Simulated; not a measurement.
# Pb8O8H4I4, PBEsol: a self-consistent calculation at fixed positions

Program: an electronic-structure code (development build), plane waves with its own PAW datasets. The cell is disordered. It was generated, and needn't be a real material.

## Input

Lengths are in Å, energies in eV and positions fractional. Keys for the starting density, mixing and convergence are left out.

```yaml
crystal:
  lattice:
    - [9.119105, 0.366928, 1.260612]
    - [1.944395, 7.869208, 1.255371]
    - [1.275405, 0.281917, 7.587712]
  atoms:
    - { symbol: Pb, position: [0.93598, 0.613289, 0.001862] }
    - { symbol: Pb, position: [0.377231, 0.809509, 0.742829] }
    - { symbol: Pb, position: [0.303082, 0.4268, 0.040622] }
    - { symbol: Pb, position: [0.458503, 0.629165, 0.362104] }
    - { symbol: Pb, position: [0.095585, 0.602742, 0.418917] }
    - { symbol: Pb, position: [0.357399, 0.26492, 0.58517] }
    - { symbol: Pb, position: [0.682379, 0.892987, 0.297647] }
    - { symbol: Pb, position: [0.032282, 0.005693, 0.685784] }
    - { symbol: O, position: [0.961338, 0.352816, 0.710179] }
    - { symbol: O, position: [0.782824, 0.664936, 0.583395] }
    - { symbol: O, position: [0.653865, 0.901612, 0.683285] }
    - { symbol: O, position: [0.205499, 0.573889, 0.722098] }
    - { symbol: O, position: [0.863118, 0.960668, 0.478263] }
    - { symbol: O, position: [0.045178, 0.092509, 0.305634] }
    - { symbol: O, position: [0.67312, 0.181646, 0.421177] }
    - { symbol: O, position: [0.180864, 0.12277, 0.906487] }
    - { symbol: H, position: [0.64374, 0.758585, 0.066841] }
    - { symbol: H, position: [0.456469, 0.03821, 0.833048] }
    - { symbol: H, position: [0.546448, 0.997764, 0.042734] }
    - { symbol: H, position: [0.564671, 0.224408, 0.229881] }
    - { symbol: I, position: [0.868622, 0.18692, 0.059958] }
    - { symbol: I, position: [0.657309, 0.192521, 0.778895] }
    - { symbol: I, position: [0.846866, 0.391889, 0.411214] }
    - { symbol: I, position: [0.638961, 0.532702, 0.921441] }
kpoints:
  mp_grid: { grid: [2, 3, 3], shift: [0.5, 0.5, 0.0] }
magnetization:
  spin_polarized: false
scf:
  occupations: { method: fermi_dirac }
  lower_state_search: "off"
hamiltonian:
  pseudopotentials: { kind: paw }
  xc: pbesol
basis:
  ecutwfc: 420
```

## Result

- Free energy: -128284.9168 eV per cell, -5345.2049 eV per atom (its zero depends on the PAW datasets)
- Energy extrapolated to zero smearing: -128284.6405 eV per cell
- Valence electrons: 232
- k-points at the start of the run: 9
- Spin: not polarised

Electrons near each atom are the smooth valence density's integral over a sphere (radii in Å: Pb 1.40, O 0.95, H 0.66, I 1.40). The spheres may overlap, only waves up to 11 Å⁻¹ are summed, and the values aren't ionic charges.

| Atom | Electrons |
|---|---|
| Pb 1 | 11.82 |
| Pb 2 | 11.84 |
| Pb 3 | 11.81 |
| Pb 4 | 11.86 |
| Pb 5 | 11.80 |
| Pb 6 | 11.80 |
| Pb 7 | 11.83 |
| Pb 8 | 11.77 |
| O 9 | 5.30 |
| O 10 | 5.28 |
| O 11 | 5.25 |
| O 12 | 5.36 |
| O 13 | 5.22 |
| O 14 | 5.24 |
| O 15 | 5.31 |
| O 16 | 5.27 |
| H 17 | 0.51 |
| H 18 | 0.45 |
| H 19 | 0.47 |
| H 20 | 0.46 |
| I 21 | 14.87 |
| I 22 | 14.92 |
| I 23 | 14.86 |
| I 24 | 14.97 |

Long-wave Fourier components of the smooth valence density, as its integral over the cell times exp(-iG·r), in electrons:

| h k l | d, Å | Re | Im |
|---|---|---|---|
| 1 0 0 | 8.524 | 7.87 | 32.5 |
| 0 1 0 | 7.752 | -17.1 | -14.7 |
| 0 0 1 | 7.261 | -11.9 | 21.0 |
| 1 1 0 | 6.588 | 14.9 | 0.10 |
| 1 0 1 | 6.375 | 9.69 | -8.77 |
| 1 1 1 | 5.919 | 10.2 | -4.76 |
| 0 1 1 | 5.747 | -4.31 | 2.23 |
| 1 -1 0 | 5.145 | -7.61 | 22.7 |
| 1 0 -1 | 4.947 | -13.7 | 11.0 |
| 0 1 -1 | 4.941 | -15.5 | -19.4 |
| 1 -1 1 | 4.305 | 28.2 | -7.25 |
| 2 1 1 | 4.290 | -7.51 | 6.84 |
| 2 0 0 | 4.262 | -8.38 | 6.71 |
| 1 1 -1 | 4.246 | 2.68 | -13.6 |

This state isn't known to be the ground state.
